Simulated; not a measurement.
# Sb2P2O10, a composed functional: a self-consistent calculation at fixed positions

Program: an electronic-structure code (development build), plane waves with its own PAW datasets. The cell matches entry 1530584 of the Crystallography Open Database, at 0.988 times its volume per atom.

## Input

Lengths are in Å, energies in eV and positions fractional. Keys for the starting density, mixing and convergence are left out.

```yaml
crystal:
  lattice:
    - [3.381651, 4.000118, 0.0]
    - [3.381651, -4.000118, 0.0]
    - [3.065157, 0.0, -6.312429]
  atoms:
    - { symbol: Sb, position: [0.0, 0.0, 0.0] }
    - { symbol: Sb, position: [0.0, 0.0, 0.5] }
    - { symbol: P, position: [0.3348, 0.6652, 0.75] }
    - { symbol: P, position: [0.6652, 0.3348, 0.25] }
    - { symbol: O, position: [0.8635, 0.3133, 0.3746] }
    - { symbol: O, position: [0.6867, 0.1365, 0.1254] }
    - { symbol: O, position: [0.1365, 0.6867, 0.6254] }
    - { symbol: O, position: [0.3133, 0.8635, 0.8746] }
    - { symbol: O, position: [0.6288, 0.7408, 0.5988] }
    - { symbol: O, position: [0.2592, 0.3712, 0.9012] }
    - { symbol: O, position: [0.3712, 0.2592, 0.4012] }
    - { symbol: O, position: [0.7408, 0.6288, 0.0988] }
    - { symbol: O, position: [0.9105, 0.0895, 0.75] }
    - { symbol: O, position: [0.0895, 0.9105, 0.25] }
kpoints:
  mp_grid: { grid: [4, 4, 3], shift: [0.0, 0.0, 0.5] }
magnetization:
  spin_polarized: false
scf:
  occupations: { method: fermi_dirac }
  lower_state_search: "off"
hamiltonian:
  pseudopotentials: { kind: paw }
  xc: { exchange: r2scan, correlation: pbe }
basis:
  ecutwfc: 500
```

## Result

- Free energy: -20204.3602 eV per cell, -1443.1686 eV per atom (its zero depends on the PAW datasets)
- Energy extrapolated to zero smearing: -20204.3602 eV per cell
- Valence electrons: 100
- k-points at the start of the run: 17
- Spin: not polarised

Electrons near each atom are the smooth valence density's integral over a sphere (radii in Å: Sb 1.40, P 1.39, O 0.95). The spheres may overlap, only waves up to 11 Å⁻¹ are summed, and the values aren't ionic charges.

| Atom | Electrons |
|---|---|
| Sb 1 | 14.02 |
| Sb 2 | 14.02 |
| P 3 | 10.01 |
| P 4 | 10.01 |
| O 5 | 6.01 |
| O 6 | 6.01 |
| O 7 | 6.01 |
| O 8 | 6.01 |
| O 9 | 6.03 |
| O 10 | 6.03 |
| O 11 | 6.03 |
| O 12 | 6.03 |
| O 13 | 5.89 |
| O 14 | 5.89 |

Long-wave Fourier components of the smooth valence density, as its integral over the cell times exp(-iG·r), in electrons:

| h k l | d, Å | Re | Im |
|---|---|---|---|
| 0 1 0 | 4.843 | 23.8 | 0.00 |
| 1 0 0 | 4.843 | 23.8 | 0.00 |
| 0 1 1 | 4.715 | -11.3 | 0.00 |
| 1 0 1 | 4.715 | 11.3 | 0.00 |
| 1 -1 0 | 4.000 | 18.9 | 0.00 |
| 1 -1 1 | 3.379 | -14.9 | 0.00 |
| 1 -1 -1 | 3.379 | 14.9 | 0.00 |
| 0 1 -1 | 3.324 | 12.9 | 0.00 |
| 1 0 -1 | 3.324 | -12.9 | 0.00 |
| 0 1 2 | 3.202 | 26.2 | 0.00 |
| 1 0 2 | 3.202 | 26.2 | 0.00 |
| 0 0 2 | 3.156 | 11.1 | 0.00 |
| 1 1 0 | 3.042 | 25.3 | 0.00 |
| 1 1 2 | 2.918 | 4.76 | 0.00 |

This state isn't known to be the ground state.
